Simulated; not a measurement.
# F6K2Mn2, r2SCAN +U: a self-consistent calculation at fixed positions

Program: an electronic-structure code (development build), plane waves with its own PAW datasets. The cell is strained, with displaced atoms. It was generated, and needn't be a real material.

## Input

Lengths are in Å, energies in eV and positions fractional. Keys for the starting density, mixing and convergence are left out.

```yaml
crystal:
  lattice:
    - [4.148814, -0.202993, -4.375072]
    - [-0.186571, 4.156152, 0.016422]
    - [4.112335, -0.170148, 4.338593]
  atoms:
    - { symbol: F, position: [0.247441, 0.012264, 0.25745] }
    - { symbol: F, position: [0.74518, 0.996068, 0.749504] }
    - { symbol: F, position: [0.998639, 0.503723, 0.992993] }
    - { symbol: F, position: [0.500182, 0.495317, 0.504921] }
    - { symbol: F, position: [0.247871, 0.989865, 0.757302] }
    - { symbol: F, position: [0.752149, 0.000804, 0.252435] }
    - { symbol: K, position: [3.4e-05, 0.499963, 0.489192] }
    - { symbol: K, position: [0.507031, 0.496677, 0.000177] }
    - { symbol: Mn, position: [0.999789, 0.004679, 0.00724], spin: 4.5 }
    - { symbol: Mn, position: [0.499091, 0.992559, 0.505044], spin: -4.5 }
kpoints:
  mp_grid: { grid: [3, 4, 3], shift: [0.5, 0.0, 0.0] }
magnetization:
  spin_polarized: true
scf:
  occupations: { method: fermi_dirac, width: 0.0163 }
hamiltonian:
  pseudopotentials: { kind: paw }
  xc: r2scan
  hubbard:
    projectors: all-electron-ortho-atomic
    sites: [{ species: Mn, l: d, u_eff: 2.94 }]
basis:
  ecutwfc: 500
```

## Result

- Free energy: -15763.1470 eV per cell, -1576.3147 eV per atom (its zero depends on the PAW datasets)
- Energy extrapolated to zero smearing: -15763.1470 eV per cell
- Valence electrons: 90
- k-points at the start of the run: 19
- Spin: collinear
- Total spin moment of the cell: about 0.0 μB

Electrons near each atom are the smooth valence density's integral over a sphere (radii in Å: F 0.96, K 1.40, Mn 1.40). The spheres may overlap, only waves up to 11 Å⁻¹ are summed, and the values aren't ionic charges. The spin moments are the program's own, from other spheres that don't overlap.

| Atom | Electrons | Spin moment, μB |
|---|---|---|
| F 1 | 6.77 | 0.00 |
| F 2 | 6.76 | -0.01 |
| F 3 | 6.76 | 0.05 |
| F 4 | 6.76 | -0.05 |
| F 5 | 6.74 | 0.00 |
| F 6 | 6.74 | 0.00 |
| K 7 | 7.81 | 0.00 |
| K 8 | 7.81 | 0.00 |
| Mn 9 | 14.14 | 4.21 |
| Mn 10 | 14.16 | -4.17 |

Long-wave Fourier components of the smooth valence density, as its integral over the cell times exp(-iG·r), in electrons:

| h k l | d, Å | Re | Im |
|---|---|---|---|
| 1 0 0 | 6.010 | 0.10 | 0.33 |
| 0 0 1 | 5.961 | -0.12 | -0.17 |
| 1 0 -1 | 4.357 | 23.9 | 1.90 |
| 0 1 0 | 4.143 | 23.7 | 0.07 |
| 1 0 1 | 4.118 | 23.7 | -1.25 |
| 1 -1 0 | 3.529 | 0.27 | 0.08 |
| 0 1 -1 | 3.502 | 0.93 | -0.41 |
| 0 1 1 | 3.310 | -1.15 | -0.79 |
| 1 1 0 | 3.304 | -0.11 | -0.73 |
| 1 -1 1 | 3.062 | 19.8 | -1.97 |
| 1 -1 -1 | 3.013 | 19.5 | 0.87 |
| 2 0 0 | 3.005 | 19.6 | -0.74 |
| 1 1 -1 | 2.992 | 19.5 | 0.14 |
| 0 0 2 | 2.981 | 19.4 | 0.39 |

This state isn't known to be the ground state.
